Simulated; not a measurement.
# Ba2Te2, a composed functional: a self-consistent calculation at fixed positions

Program: an electronic-structure code (development build), plane waves with its own PAW datasets. The cell is a known structure type with other elements put in, at an estimated volume, with no exact symmetry. It was generated, and needn't be a real material.

## Input

Lengths are in Å, energies in eV and positions fractional. Keys for the starting density, mixing and convergence are left out.

```yaml
crystal:
  lattice:
    - [-3.34180387, 6.71533349, 3.39555823]
    - [3.31973842, 0.00276179, 3.3679682]
    - [3.29790296, 3.32341716, 0.02459726]
  atoms:
    - { symbol: Ba, position: [0.00582, 0.011825, 0.98744] }
    - { symbol: Ba, position: [0.497862, 0.488951, 0.997282] }
    - { symbol: Te, position: [0.247749, 0.749935, 0.490544] }
    - { symbol: Te, position: [0.758574, 0.269222, 0.500493] }
kpoints:
  mp_grid: { grid: [3, 5, 5], shift: [0.5, 0.0, 0.5] }
magnetization:
  spin_polarized: false
scf:
  occupations: { method: fermi_dirac }
  lower_state_search: "off"
hamiltonian:
  pseudopotentials: { kind: paw }
  xc: { exchange: r2scan, correlation: pbe }
basis:
  ecutwfc: 500
```

## Result

- Free energy: -25924.7958 eV per cell, -6481.1990 eV per atom (its zero depends on the PAW datasets)
- Energy extrapolated to zero smearing: -25924.7958 eV per cell
- Valence electrons: 52
- k-points at the start of the run: 38
- Spin: not polarised

Electrons near each atom are the smooth valence density's integral over a sphere (radii in Å: Ba 1.40, Te 1.40). The spheres may overlap, only waves up to 11 Å⁻¹ are summed, and the values aren't ionic charges.

| Atom | Electrons |
|---|---|
| Ba 1 | 7.41 |
| Ba 2 | 7.40 |
| Te 3 | 14.32 |
| Te 4 | 14.30 |

Long-wave Fourier components of the smooth valence density, as its integral over the cell times exp(-iG·r), in electrons:

| h k l | d, Å | Re | Im |
|---|---|---|---|
| 1 0 0 | 7.757 | 1.01 | -0.41 |
| 0 1 0 | 4.042 | -1.43 | -0.66 |
| 1 0 1 | 4.003 | -1.54 | 0.05 |
| 0 1 1 | 4.002 | 2.19 | -0.50 |
| 2 0 0 | 3.878 | -13.0 | 0.68 |
| 1 1 1 | 3.861 | -12.8 | 1.52 |
| 1 -1 0 | 3.857 | -13.0 | -1.02 |
| 0 0 1 | 3.824 | -13.0 | -0.17 |
| 1 1 0 | 3.362 | 28.9 | -1.78 |
| 2 0 1 | 3.340 | 28.8 | -0.04 |
| 1 -1 -1 | 3.314 | 28.6 | -0.20 |
| 2 1 1 | 3.087 | -3.04 | -0.44 |
| 2 -1 0 | 3.065 | -0.13 | 0.16 |
| 1 0 -1 | 3.048 | -0.07 | -0.39 |

This state isn't known to be the ground state.
